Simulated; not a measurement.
# Te4Li8, a composed functional: a self-consistent calculation at fixed positions

Program: an electronic-structure code (development build), plane waves with its own PAW datasets. The cell is a crystal's, with a point defect. It was generated, and needn't be a real material.

## Input

Lengths are in Å, energies in eV and positions fractional. Keys for the starting density, mixing and convergence are left out.

```yaml
crystal:
  lattice:
    - [-3.173991, 3.296308, 6.282139]
    - [3.560215, -3.227658, 6.440926]
    - [3.308924, 3.203804, 0.113719]
  atoms:
    - { symbol: Te, position: [0.012227, 0.993399, 0.98277] }
    - { symbol: Li, position: [0.994563, 0.502819, 0.495713] }
    - { symbol: Te, position: [0.507398, 0.988675, 0.493433] }
    - { symbol: Te, position: [0.504066, 0.494287, 0.001562] }
    - { symbol: Li, position: [0.136253, 0.121824, 0.512773] }
    - { symbol: Li, position: [0.135282, 0.614751, 0.003771] }
    - { symbol: Li, position: [0.626955, 0.132532, 0.996251] }
    - { symbol: Li, position: [0.627304, 0.619393, 0.500448] }
    - { symbol: Te, position: [0.379944, 0.368692, 0.525537] }
    - { symbol: Li, position: [0.375478, 0.873282, 0.006755] }
    - { symbol: Li, position: [0.874089, 0.366593, 0.999337] }
    - { symbol: Li, position: [0.879567, 0.87774, 0.484054] }
kpoints:
  mp_grid: { grid: [3, 3, 4], shift: [0.5, 0.0, 0.5] }
magnetization:
  spin_polarized: false
scf:
  occupations: { method: fermi_dirac }
  lower_state_search: "off"
hamiltonian:
  pseudopotentials: { kind: paw }
  xc:
    exchange: { pbe: { weight: 1.0, kappa: 0.756, mu: 0.1404 } }
    correlation: pbe
basis:
  ecutwfc: 420
```

## Result

- Free energy: -29257.4529 eV per cell, -2438.1211 eV per atom (its zero depends on the PAW datasets)
- Energy extrapolated to zero smearing: -29257.3765 eV per cell
- Valence electrons: 88
- k-points at the start of the run: 18
- Spin: not polarised

Electrons near each atom are the smooth valence density's integral over a sphere (radii in Å: Te 1.40, Li 1.40). The spheres may overlap, only waves up to 11 Å⁻¹ are summed, and the values aren't ionic charges.

| Atom | Electrons |
|---|---|
| Te 1 | 14.21 |
| Li 2 | 2.58 |
| Te 3 | 14.23 |
| Te 4 | 14.25 |
| Li 5 | 2.63 |
| Li 6 | 2.55 |
| Li 7 | 2.63 |
| Li 8 | 2.66 |
| Te 9 | 14.16 |
| Li 10 | 2.66 |
| Li 11 | 2.57 |
| Li 12 | 2.60 |

Long-wave Fourier components of the smooth valence density, as its integral over the cell times exp(-iG·r), in electrons:

| h k l | d, Å | Re | Im |
|---|---|---|---|
| 0 1 0 | 7.663 | 3.77 | -7.94 |
| 1 0 0 | 7.422 | -20.6 | -8.18 |
| 1 1 0 | 6.353 | 11.6 | 10.5 |
| 1 -1 0 | 4.684 | 20.5 | -1.74 |
| 0 0 1 | 4.599 | 0.18 | 2.52 |
| 0 1 1 | 4.042 | -1.60 | 5.58 |
| 1 0 1 | 3.917 | 17.6 | 5.51 |
| 1 2 0 | 3.909 | -2.10 | -7.89 |
| 1 0 -1 | 3.902 | 14.5 | 4.69 |
| 0 1 -1 | 3.852 | -4.97 | 6.08 |
| 0 2 0 | 3.832 | 35.1 | 12.5 |
| 1 1 1 | 3.816 | 34.6 | -7.34 |
| 2 1 0 | 3.812 | 15.5 | -7.67 |
| 2 0 0 | 3.711 | 35.0 | 5.79 |

This state isn't known to be the ground state.
